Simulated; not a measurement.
# C2BK4, PBE: a self-consistent calculation at fixed positions

Program: an electronic-structure code (development build), plane waves with its own PAW datasets. The cell is disordered. It was generated, and needn't be a real material.

## Input

Lengths are in Å, energies in eV and positions fractional. Keys for the starting density, mixing and convergence are left out.

```yaml
crystal:
  lattice:
    - [5.498903, 0.587455, 0.387442]
    - [-1.179152, 5.953938, 0.117895]
    - [-0.659047, -0.141428, 6.560912]
  atoms:
    - { symbol: C, position: [0.209975, 0.655977, 0.509292] }
    - { symbol: C, position: [0.994037, 0.305316, 0.369862] }
    - { symbol: B, position: [0.102302, 0.867525, 0.264376] }
    - { symbol: K, position: [0.645209, 0.944741, 0.45541] }
    - { symbol: K, position: [0.818388, 0.454343, 0.743652] }
    - { symbol: K, position: [0.371053, 0.501321, 0.127477] }
    - { symbol: K, position: [0.182355, 0.983883, 0.83609] }
kpoints:
  mp_grid: { grid: [3, 3, 3], shift: [0.5, 0.0, 0.0] }
magnetization:
  spin_polarized: false
scf:
  occupations: { method: fermi_dirac }
  lower_state_search: "off"
hamiltonian:
  pseudopotentials: { kind: paw }
  xc: pbe
basis:
  ecutwfc: 420
```

## Result

- Free energy: -6796.8763 eV per cell, -970.9823 eV per atom (its zero depends on the PAW datasets)
- Energy extrapolated to zero smearing: -6796.7818 eV per cell
- Valence electrons: 47
- k-points at the start of the run: 14
- Spin: not polarised

Electrons near each atom are the smooth valence density's integral over a sphere (radii in Å: C 1.06, B 1.15, K 1.40). The spheres may overlap, only waves up to 11 Å⁻¹ are summed, and the values aren't ionic charges.

| Atom | Electrons |
|---|---|
| C 1 | 3.17 |
| C 2 | 3.07 |
| B 3 | 2.11 |
| K 4 | 7.87 |
| K 5 | 7.85 |
| K 6 | 7.86 |
| K 7 | 7.85 |

Long-wave Fourier components of the smooth valence density, as its integral over the cell times exp(-iG·r), in electrons:

| h k l | d, Å | Re | Im |
|---|---|---|---|
| 0 0 1 | 6.591 | -5.01 | 1.31 |
| 0 1 0 | 6.047 | -1.77 | 2.76 |
| 1 0 0 | 5.520 | 3.12 | -4.35 |
| 0 1 1 | 4.489 | -3.42 | -0.87 |
| 0 1 -1 | 4.423 | -5.47 | -3.91 |
| 1 0 -1 | 4.297 | 2.59 | -13.7 |
| 1 -1 0 | 4.266 | -3.73 | 1.87 |
| 1 0 1 | 4.170 | -4.51 | -2.85 |
| 1 1 0 | 3.911 | 4.39 | -4.02 |
| 1 -1 -1 | 3.638 | -4.89 | -3.51 |
| 1 -1 1 | 3.527 | 22.4 | -11.6 |
| 1 1 -1 | 3.381 | -4.30 | -1.95 |
| 1 1 1 | 3.346 | 18.9 | -3.21 |
| 0 0 2 | 3.296 | -2.50 | 3.89 |

This state isn't known to be the ground state.
